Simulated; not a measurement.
# Rh2PbMn, r2SCAN with spin-orbit coupling: a self-consistent calculation at fixed positions

Program: an electronic-structure code (development build), plane waves with its own PAW datasets. The cell is strained, with displaced atoms. It was generated, and needn't be a real material.

## Input

Lengths are in Å, energies in eV and positions fractional. Keys for the starting density, mixing and convergence are left out.

```yaml
crystal:
  lattice:
    - [-0.007777, 3.05353, 3.054076]
    - [3.070002, -0.022172, 3.068471]
    - [3.060369, 3.058292, -0.012539]
  atoms:
    - { symbol: Rh, position: [0.266835, 0.234152, 0.248583] }
    - { symbol: Rh, position: [0.72449, 0.771335, 0.76325] }
    - { symbol: Pb, position: [0.508099, 0.509514, 0.505566] }
    - { symbol: Mn, position: [0.013044, 0.015655, 0.992126] }
kpoints:
  mp_grid: { grid: [5, 5, 5], shift: [0.5, 0.0, 0.5] }
magnetization:
  noncollinear: true
  spin_orbit: true
scf:
  occupations: { method: fermi_dirac, width: 0.0366 }
hamiltonian:
  pseudopotentials: { kind: paw_fr }
  xc: r2scan
basis:
  ecutwfc: 500
```

## Result

- Free energy: -28604.7885 eV per cell, -7151.1971 eV per atom (its zero depends on the PAW datasets)
- Energy extrapolated to zero smearing: -28604.7672 eV per cell
- Valence electrons: 63
- k-points at the start of the run: 63
- Spin: spinor wavefunctions, with every site's spin moment under 0.01 μB

Electrons near each atom are the smooth valence density's integral over a sphere (radii in Å: Rh 1.40, Pb 1.40, Mn 1.40). The spheres may overlap, only waves up to 11 Å⁻¹ are summed, and the values aren't ionic charges.

| Atom | Electrons |
|---|---|
| Rh 1 | 16.55 |
| Rh 2 | 16.55 |
| Pb 3 | 12.53 |
| Mn 4 | 14.64 |

Long-wave Fourier components of the smooth valence density, as its integral over the cell times exp(-iG·r), in electrons:

| h k l | d, Å | Re | Im |
|---|---|---|---|
| 0 1 0 | 3.560 | 5.49 | -0.65 |
| 0 0 1 | 3.545 | 3.79 | 0.83 |
| 1 0 0 | 3.538 | -0.58 | -0.58 |
| 1 1 1 | 3.526 | 1.96 | -0.21 |
| 0 1 1 | 3.069 | -3.38 | -0.07 |
| 1 1 0 | 3.067 | -3.88 | -3.00 |
| 1 0 1 | 3.067 | -3.61 | -0.79 |
| 0 1 -1 | 2.178 | 28.0 | -1.02 |
| 1 -1 0 | 2.175 | 27.6 | 0.83 |
| 1 2 1 | 2.170 | 27.6 | -3.49 |
| 1 0 -1 | 2.169 | 27.7 | -0.18 |
| 1 1 2 | 2.163 | 27.7 | -2.48 |
| 2 1 1 | 2.159 | 27.5 | -2.64 |
| 1 -1 1 | 1.857 | 0.80 | 0.53 |

A later search on this cell and these settings reached a lower state, so the state above isn't the ground state.
